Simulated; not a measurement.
# Sr4H4I4, r2SCAN: a self-consistent calculation at fixed positions

Program: an electronic-structure code (development build), plane waves with its own PAW datasets. The cell is strained, with displaced atoms. It was generated, and needn't be a real material.

## Input

Lengths are in Å, energies in eV and positions fractional. Keys for the starting density, mixing and convergence are left out.

```yaml
crystal:
  lattice:
    - [8.671098, -0.067719, -0.07979]
    - [-0.033859, 4.414492, 0.009673]
    - [-0.077125, 0.018699, 8.469124]
  atoms:
    - { symbol: Sr, position: [0.992098, 0.46281, 0.198355] }
    - { symbol: Sr, position: [0.471157, 0.549852, 0.211258] }
    - { symbol: Sr, position: [0.262358, 0.974643, 0.793671] }
    - { symbol: Sr, position: [0.766961, 0.988733, 0.784056] }
    - { symbol: H, position: [0.019434, 0.992241, 0.028902] }
    - { symbol: H, position: [0.476342, 0.978476, 0.98702] }
    - { symbol: H, position: [0.234866, 0.490163, 0.001395] }
    - { symbol: H, position: [0.732854, 0.450557, 0.008205] }
    - { symbol: I, position: [0.013478, 0.521918, 0.70119] }
    - { symbol: I, position: [0.492382, 0.567865, 0.692322] }
    - { symbol: I, position: [0.246017, 0.005207, 0.289703] }
    - { symbol: I, position: [0.747366, 0.970171, 0.299706] }
kpoints:
  mp_grid: { grid: [2, 4, 2], shift: [0.0, 0.5, 0.0] }
magnetization:
  spin_polarized: false
scf:
  occupations: { method: fermi_dirac }
  lower_state_search: "off"
hamiltonian:
  pseudopotentials: { kind: paw }
  xc: r2scan
basis:
  ecutwfc: 500
```

## Result

- Free energy: -44408.8960 eV per cell, -3700.7413 eV per atom (its zero depends on the PAW datasets)
- Energy extrapolated to zero smearing: -44408.8960 eV per cell
- Valence electrons: 112
- k-points at the start of the run: 8
- Spin: not polarised

Electrons near each atom are the smooth valence density's integral over a sphere (radii in Å: Sr 1.40, H 0.66, I 1.40). The spheres may overlap, only waves up to 11 Å⁻¹ are summed, and the values aren't ionic charges.

| Atom | Electrons |
|---|---|
| Sr 1 | 8.00 |
| Sr 2 | 8.02 |
| Sr 3 | 8.06 |
| Sr 4 | 7.97 |
| H 5 | 0.61 |
| H 6 | 0.62 |
| H 7 | 0.61 |
| H 8 | 0.60 |
| I 9 | 15.23 |
| I 10 | 15.24 |
| I 11 | 15.26 |
| I 12 | 15.20 |

Long-wave Fourier components of the smooth valence density, as its integral over the cell times exp(-iG·r), in electrons:

| h k l | d, Å | Re | Im |
|---|---|---|---|
| 1 0 0 | 8.669 | 0.45 | -3.57 |
| 0 0 1 | 8.468 | -5.69 | -0.54 |
| 1 0 -1 | 6.114 | 0.81 | -1.35 |
| 1 0 1 | 6.003 | 1.99 | -1.12 |
| 0 1 0 | 4.414 | 1.51 | 11.2 |
| 2 0 0 | 4.335 | -0.47 | 2.99 |
| 0 0 2 | 4.234 | -59.6 | -3.38 |
| 1 -1 0 | 3.958 | 0.23 | 8.72 |
| 0 1 1 | 3.921 | -4.95 | -26.0 |
| 1 1 0 | 3.909 | -2.01 | -4.89 |
| 0 1 -1 | 3.908 | 6.02 | 20.3 |
| 2 0 -1 | 3.887 | -1.13 | -22.8 |
| 1 0 -2 | 3.832 | 1.16 | 2.48 |
| 2 0 1 | 3.830 | -0.49 | 25.4 |

This state isn't known to be the ground state.
